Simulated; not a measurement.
# Ni2Se2Tl, a composed functional: a self-consistent calculation at fixed positions

Program: an electronic-structure code (development build), plane waves with its own PAW datasets. The cell is strained, with displaced atoms. It was generated, and needn't be a real material.

## Input

Lengths are in Å, energies in eV and positions fractional. Keys for the starting density, mixing and convergence are left out.

```yaml
crystal:
  lattice:
    - [0.004031, 3.881647, 0.031126]
    - [3.941084, 0.004031, 0.022518]
    - [1.933503, 1.888856, -6.840649]
  atoms:
    - { symbol: Ni, position: [0.759433, 0.257157, 0.489823] }
    - { symbol: Ni, position: [0.220024, 0.75165, 0.505981] }
    - { symbol: Se, position: [0.326916, 0.323178, 0.28763] }
    - { symbol: Se, position: [0.614579, 0.630881, 0.719406] }
    - { symbol: Tl, position: [9.6e-05, 0.019664, 0.011663] }
kpoints:
  mp_grid: { grid: [5, 5, 3], shift: [0.5, 0.0, 0.5] }
magnetization:
  spin_polarized: false
scf:
  occupations: { method: gaussian, width: 0.1917 }
  lower_state_search: "off"
hamiltonian:
  pseudopotentials: { kind: paw }
  xc: { exchange: slater, correlation: pbe }
basis:
  ecutwfc: 420
```

## Result

- Free energy: -33227.3949 eV per cell, -6645.4790 eV per atom (its zero depends on the PAW datasets)
- Energy extrapolated to zero smearing: -33227.3366 eV per cell
- Valence electrons: 81
- k-points at the start of the run: 38
- Spin: not polarised

Electrons near each atom are the smooth valence density's integral over a sphere (radii in Å: Ni 1.38, Se 1.40, Tl 1.40). The spheres may overlap, only waves up to 11 Å⁻¹ are summed, and the values aren't ionic charges.

| Atom | Electrons |
|---|---|
| Ni 1 | 17.61 |
| Ni 2 | 17.59 |
| Se 3 | 15.03 |
| Se 4 | 14.95 |
| Tl 5 | 11.11 |

Long-wave Fourier components of the smooth valence density, as the integral over the cell of the density times exp(-iG·r), in electrons:

| h k l | d, Å | Re | Im |
|---|---|---|---|
| 0 0 1 | 6.867 | -28.8 | -1.13 |
| 0 1 0 | 3.800 | -5.92 | -3.03 |
| 0 1 1 | 3.777 | -9.36 | -3.67 |
| 1 0 0 | 3.751 | -2.80 | -2.52 |
| 1 0 1 | 3.720 | -9.13 | -3.27 |
| 0 0 2 | 3.433 | 15.1 | 0.56 |
| 0 1 -1 | 3.003 | 28.4 | 2.89 |
| 1 0 -1 | 2.984 | 21.0 | 4.21 |
| 0 1 2 | 2.970 | 27.1 | 0.04 |
| 1 0 2 | 2.938 | 25.9 | 1.71 |
| 1 1 1 | 2.768 | -0.26 | 3.66 |
| 1 -1 0 | 2.763 | 0.89 | -0.81 |
| 1 1 0 | 2.585 | 25.0 | -1.68 |
| 1 -1 -1 | 2.566 | 27.2 | 2.87 |

This state isn't known to be the ground state. Spin polarisation was switched off, and a magnetic state may lie much lower.
